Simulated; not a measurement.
# Ni2C2O6, RPBE +U: a self-consistent calculation at fixed positions

Program: an electronic-structure code (development build), plane waves with its own PAW datasets. The cell matches entry 9000102 of the Crystallography Open Database, at 0.961 times its volume per atom.

## Input

Lengths are in Å, energies in eV and positions fractional. Keys for the starting density, mixing and convergence are left out.

```yaml
crystal:
  lattice:
    - [2.26839169, 1.30965267, 4.84285714]
    - [-2.26839169, 1.30965267, 4.84285714]
    - [0.0, -2.61931521, 4.84285714]
  atoms:
    - { symbol: Ni, position: [0.0, 0.0, 0.0] }
    - { symbol: Ni, position: [0.5, 0.5, 0.5] }
    - { symbol: C, position: [0.25, 0.25, 0.25] }
    - { symbol: C, position: [0.75, 0.75, 0.75] }
    - { symbol: O, position: [0.5297, 0.9703, 0.25] }
    - { symbol: O, position: [0.25, 0.5297, 0.9703] }
    - { symbol: O, position: [0.9703, 0.25, 0.5297] }
    - { symbol: O, position: [0.4703, 0.0297, 0.75] }
    - { symbol: O, position: [0.75, 0.4703, 0.0297] }
    - { symbol: O, position: [0.0297, 0.75, 0.4703] }
kpoints:
  mp_grid: { grid: [5, 5, 5], shift: [0.5, 0.5, 0.5] }
magnetization:
  spin_polarized: false
scf:
  occupations: { method: fermi_dirac }
  lower_state_search: "off"
hamiltonian:
  pseudopotentials: { kind: paw }
  xc: rpbe
  hubbard:
    projectors: all-electron-ortho-atomic
    sites: [{ species: Ni, l: d, u: 7.64, j: 0.97 }]
basis:
  ecutwfc: 420
```

## Result

- Free energy: -15596.9424 eV per cell, -1559.6942 eV per atom (its zero depends on the PAW datasets)
- Energy extrapolated to zero smearing: -15596.8119 eV per cell
- Valence electrons: 80
- k-points at the start of the run: 19
- Spin: not polarised

Electrons near each atom are the smooth valence density's integral over a sphere (radii in Å: Ni 1.38, C 1.06, O 0.95). The spheres may overlap, only waves up to 11 Å⁻¹ are summed, and the values aren't ionic charges.

| Atom | Electrons |
|---|---|
| Ni 1 | 17.79 |
| Ni 2 | 17.79 |
| C 3 | 6.19 |
| C 4 | 6.19 |
| O 5 | 6.01 |
| O 6 | 6.01 |
| O 7 | 6.01 |
| O 8 | 6.01 |
| O 9 | 6.01 |
| O 10 | 6.01 |

Eigenvalues of the Hubbard occupation matrices (for one spin):

- Ni 1 3d: 0.65 0.65 0.99 0.99 0.99
- Ni 2 3d: 0.65 0.65 0.99 0.99 0.99

Long-wave Fourier components of the smooth valence density, as its integral over the cell times exp(-iG·r), in electrons:

| h k l | d, Å | Re | Im |
|---|---|---|---|
| 0 1 1 | 3.456 | 18.1 | 0.00 |
| 1 0 1 | 3.456 | 18.1 | 0.00 |
| 1 1 0 | 3.456 | 18.1 | 0.00 |
| 1 1 2 | 2.667 | 34.2 | 0.00 |
| 1 2 1 | 2.667 | 34.2 | 0.00 |
| 2 1 1 | 2.667 | 34.2 | 0.00 |
| 2 2 2 | 2.421 | -1.54 | 0.00 |
| 0 1 -1 | 2.268 | 16.8 | 0.00 |
| 1 0 -1 | 2.268 | 16.8 | 0.00 |
| 1 -1 0 | 2.268 | 16.8 | 0.00 |
| 0 1 2 | 2.054 | -14.6 | 0.00 |
| 1 0 2 | 2.054 | 14.6 | 0.00 |
| 0 2 1 | 2.054 | 14.6 | 0.00 |
| 1 2 0 | 2.054 | -14.6 | 0.00 |

A later search on this cell and these settings reached a state 4.3 meV per atom lower, so the state above isn't the ground state.
